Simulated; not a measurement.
# Rb2F6Si, r2SCAN: a self-consistent calculation at fixed positions

Program: an electronic-structure code (development build), plane waves with its own PAW datasets. The cell is a known structure type with other elements put in, then strained and with its atoms displaced. It was generated, and needn't be a real material.

## Input

Lengths are in Å, energies in eV and positions fractional. Keys for the starting density, mixing and convergence are left out.

```yaml
crystal:
  lattice:
    - [5.871387, -0.012351, 0.003655]
    - [-2.94639, 5.102265, -0.026803]
    - [0.003008, -0.023735, 4.844023]
  atoms:
    - { symbol: Rb, position: [0.338697, 0.667383, 0.697627] }
    - { symbol: Rb, position: [0.673293, 0.336288, 0.294997] }
    - { symbol: F, position: [0.14642, 0.861862, 0.216358] }
    - { symbol: F, position: [0.132424, 0.278001, 0.213599] }
    - { symbol: F, position: [0.721284, 0.858998, 0.215642] }
    - { symbol: F, position: [0.860086, 0.140554, 0.777924] }
    - { symbol: F, position: [0.28658, 0.149325, 0.786941] }
    - { symbol: F, position: [0.85605, 0.700708, 0.793682] }
    - { symbol: Si, position: [0.010223, 0.994609, 0.998324] }
kpoints:
  mp_grid: { grid: [4, 4, 4], shift: [0.5, 0.0, 0.0] }
magnetization:
  spin_polarized: false
scf:
  occupations: { method: fermi_dirac }
  lower_state_search: "off"
hamiltonian:
  pseudopotentials: { kind: paw }
  xc: r2scan
basis:
  ecutwfc: 500
```

## Result

- Free energy: -12066.2469 eV per cell, -1340.6941 eV per atom (its zero depends on the PAW datasets)
- Energy extrapolated to zero smearing: -12066.2469 eV per cell
- Valence electrons: 64
- k-points at the start of the run: 32
- Spin: not polarised

Electrons near each atom are the smooth valence density's integral over a sphere (radii in Å: Rb 1.40, F 0.96, Si 1.40). The spheres may overlap, only waves up to 11 Å⁻¹ are summed, and the values aren't ionic charges.

| Atom | Electrons |
|---|---|
| Rb 1 | 7.45 |
| Rb 2 | 7.45 |
| F 3 | 6.79 |
| F 4 | 6.78 |
| F 5 | 6.77 |
| F 6 | 6.75 |
| F 7 | 6.78 |
| F 8 | 6.77 |
| Si 9 | 5.97 |

Long-wave Fourier components of the smooth valence density, as the integral over the cell of the density times exp(-iG·r), in electrons:

| h k l | d, Å | Re | Im |
|---|---|---|---|
| 1 -1 0 | 5.097 | 9.14 | -0.16 |
| 0 1 0 | 5.096 | 8.79 | -0.36 |
| 1 0 0 | 5.078 | 9.58 | 0.36 |
| 0 0 1 | 4.844 | 6.78 | -0.13 |
| 0 1 -1 | 3.528 | 6.28 | 0.94 |
| 1 -1 1 | 3.522 | 4.00 | -0.84 |
| 1 0 -1 | 3.512 | 3.68 | 0.73 |
| 1 -1 -1 | 3.501 | 7.10 | -0.91 |
| 1 0 1 | 3.498 | 7.06 | -0.61 |
| 0 1 1 | 3.494 | 3.72 | -0.80 |
| 1 -2 0 | 2.946 | 0.04 | 1.13 |
| 2 -1 0 | 2.936 | 0.38 | -0.03 |
| 1 1 0 | 2.935 | 0.20 | -1.24 |
| 2 -2 0 | 2.548 | -16.7 | 0.51 |

This state isn't known to be the ground state.
